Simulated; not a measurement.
# W4Hf2, LDA: a self-consistent calculation at fixed positions

Program: an electronic-structure code (development build), plane waves with its own PAW datasets. The cell is strained, with displaced atoms. It was generated, and needn't be a real material.

## Input

Lengths are in Å, energies in eV and positions fractional. Keys for the starting density, mixing and convergence are left out.

```yaml
crystal:
  lattice:
    - [-0.011098, 3.890632, 3.87572]
    - [3.872929, -0.010041, 3.874663]
    - [3.872523, 3.889168, -0.009635]
  atoms:
    - { symbol: W, position: [0.588805, 0.625757, 0.67647] }
    - { symbol: W, position: [0.094396, 0.636371, 0.655733] }
    - { symbol: W, position: [0.630319, 0.608435, 0.113372] }
    - { symbol: W, position: [0.635938, 0.121381, 0.599951] }
    - { symbol: Hf, position: [0.956094, 0.029388, 0.005086] }
    - { symbol: Hf, position: [0.234535, 0.237659, 0.240821] }
kpoints:
  mp_grid: { grid: [4, 4, 4], shift: [0.0, 0.0, 0.0] }
magnetization:
  spin_polarized: false
scf:
  occupations: { method: fermi_dirac, width: 0.052 }
  lower_state_search: "off"
hamiltonian:
  pseudopotentials: { kind: paw }
  xc: lda
basis:
  ecutwfc: 420
```

## Result

- Free energy: -71472.0370 eV per cell, -11912.0062 eV per atom (its zero depends on the PAW datasets)
- Energy extrapolated to zero smearing: -71472.0256 eV per cell
- Valence electrons: 108
- k-points at the start of the run: 36
- Spin: not polarised

Electrons near each atom are the smooth valence density's integral over a sphere (radii in Å: W 1.40, Hf 1.40). The spheres may overlap, only waves up to 11 Å⁻¹ are summed, and the values aren't ionic charges.

| Atom | Electrons |
|---|---|
| W 1 | 12.61 |
| W 2 | 12.59 |
| W 3 | 12.68 |
| W 4 | 12.56 |
| Hf 5 | 23.89 |
| Hf 6 | 23.85 |

Long-wave Fourier components of the smooth valence density, as its integral over the cell times exp(-iG·r), in electrons:

| h k l | d, Å | Re | Im |
|---|---|---|---|
| 1 0 0 | 4.490 | 8.53 | -0.33 |
| 0 1 0 | 4.489 | 7.98 | -10.6 |
| 0 0 1 | 4.488 | 11.6 | -4.78 |
| 1 1 1 | 4.473 | 3.92 | 5.40 |
| 1 0 1 | 3.895 | -0.80 | 1.84 |
| 1 1 0 | 3.880 | 2.29 | -1.50 |
| 0 1 1 | 3.878 | -9.20 | -6.48 |
| 1 -1 0 | 2.752 | 31.0 | 7.05 |
| 0 1 -1 | 2.752 | 32.1 | 1.41 |
| 1 0 -1 | 2.747 | 31.2 | 5.79 |
| 2 1 1 | 2.746 | 30.9 | 10.0 |
| 1 1 2 | 2.744 | 32.2 | 6.40 |
| 1 2 1 | 2.739 | 31.5 | 3.44 |
| 1 -1 1 | 2.350 | 22.1 | -15.0 |

This state isn't known to be the ground state.
